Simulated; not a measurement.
# HgCrTi2S4, PBEsol: a self-consistent calculation at fixed positions

Program: an electronic-structure code (development build), plane waves with its own PAW datasets. The cell is a known structure type with other elements put in, at an estimated volume. It was generated, and needn't be a real material.

## Input

Lengths are in Å, energies in eV and positions fractional. Keys for the starting density, mixing and convergence are left out.

```yaml
crystal:
  lattice:
    - [0.0, 5.45510568, 0.0]
    - [5.45510568, 0.0, 0.0]
    - [2.72755284, 2.72755284, -5.30865368]
  atoms:
    - { symbol: Hg, position: [0.0, 0.0, 0.0] }
    - { symbol: Cr, position: [0.5, 0.5, 0.0], spin: 3, spin_axis: [0.32206, 0.70948, -0.62683] }
    - { symbol: Ti, position: [0.25, 0.75, 0.5], spin: 1, spin_axis: [-0.45505, 0.09234, 0.88567] }
    - { symbol: Ti, position: [0.75, 0.25, 0.5], spin: 1, spin_axis: [0.32206, 0.70948, -0.62683] }
    - { symbol: S, position: [0.60342, 0.60342, 0.27356] }
    - { symbol: S, position: [0.39658, 0.87698, 0.72644] }
    - { symbol: S, position: [0.12302, 0.12302, 0.27356] }
    - { symbol: S, position: [0.87698, 0.39658, 0.72644] }
kpoints:
  mp_grid: { grid: [4, 4, 4], shift: [0.0, 0.0, 0.0] }
magnetization:
  noncollinear: true
  spin_orbit: false
scf:
  occupations: { method: fermi_dirac, width: 0.0125 }
hamiltonian:
  pseudopotentials: { kind: paw }
  xc: pbesol
basis:
  ecutwfc: 420
```

## Result

- Free energy: -25508.8711 eV per cell, -3188.6089 eV per atom (its zero depends on the PAW datasets)
- Energy extrapolated to zero smearing: -25508.8702 eV per cell
- Valence electrons: 82
- k-points at the start of the run: 14
- Spin: spinor wavefunctions
- Total spin moment of the cell: about (0.9, 2.0, -1.8) μB

Electrons near each atom are the smooth valence density's integral over a sphere (radii in Å: Hg 1.40, Cr 1.40, Ti 1.40, S 1.32). The spheres may overlap, only waves up to 11 Å⁻¹ are summed, and the values aren't ionic charges. The spin moments are the program's own, under a smooth weight round each atom that overlaps its neighbours', so an atom can show some of a neighbour's spin and they needn't add up to the total.

| Atom | Electrons | Spin moment (x, y, z), μB |
|---|---|---|
| Hg 1 | 18.76 | 0.00, 0.01, 0.00 |
| Cr 2 | 13.35 | 0.98, 2.16, -1.91 |
| Ti 3 | 11.33 | -0.11, -0.24, 0.21 |
| Ti 4 | 11.33 | -0.11, -0.24, 0.21 |
| S 5 | 5.63 | 0.01, 0.02, -0.02 |
| S 6 | 5.63 | 0.01, 0.02, -0.02 |
| S 7 | 5.63 | 0.01, 0.02, -0.02 |
| S 8 | 5.63 | 0.01, 0.02, -0.02 |

Long-wave Fourier components of the smooth valence density, as its integral over the cell times exp(-iG·r), in electrons:

| h k l | d, Å | Re | Im |
|---|---|---|---|
| 0 0 1 | 5.309 | 6.33 | 0.00 |
| 0 1 0 | 4.852 | 3.94 | 0.00 |
| 0 1 1 | 4.852 | 3.94 | 0.00 |
| 1 0 0 | 4.852 | 3.94 | 0.00 |
| 1 0 1 | 4.852 | 3.94 | 0.00 |
| 1 1 1 | 3.857 | 8.39 | 0.00 |
| 1 -1 0 | 3.857 | 8.39 | 0.00 |
| 1 1 0 | 3.120 | 37.5 | -11.1 |
| 1 1 2 | 3.120 | 37.5 | 11.1 |
| 1 -1 1 | 3.120 | 37.5 | -11.1 |
| 1 -1 -1 | 3.120 | 37.5 | 11.1 |
| 0 1 2 | 2.969 | 3.58 | 0.00 |
| 0 1 -1 | 2.969 | 3.58 | 0.00 |
| 1 0 2 | 2.969 | 3.58 | 0.00 |

This state isn't known to be the ground state.
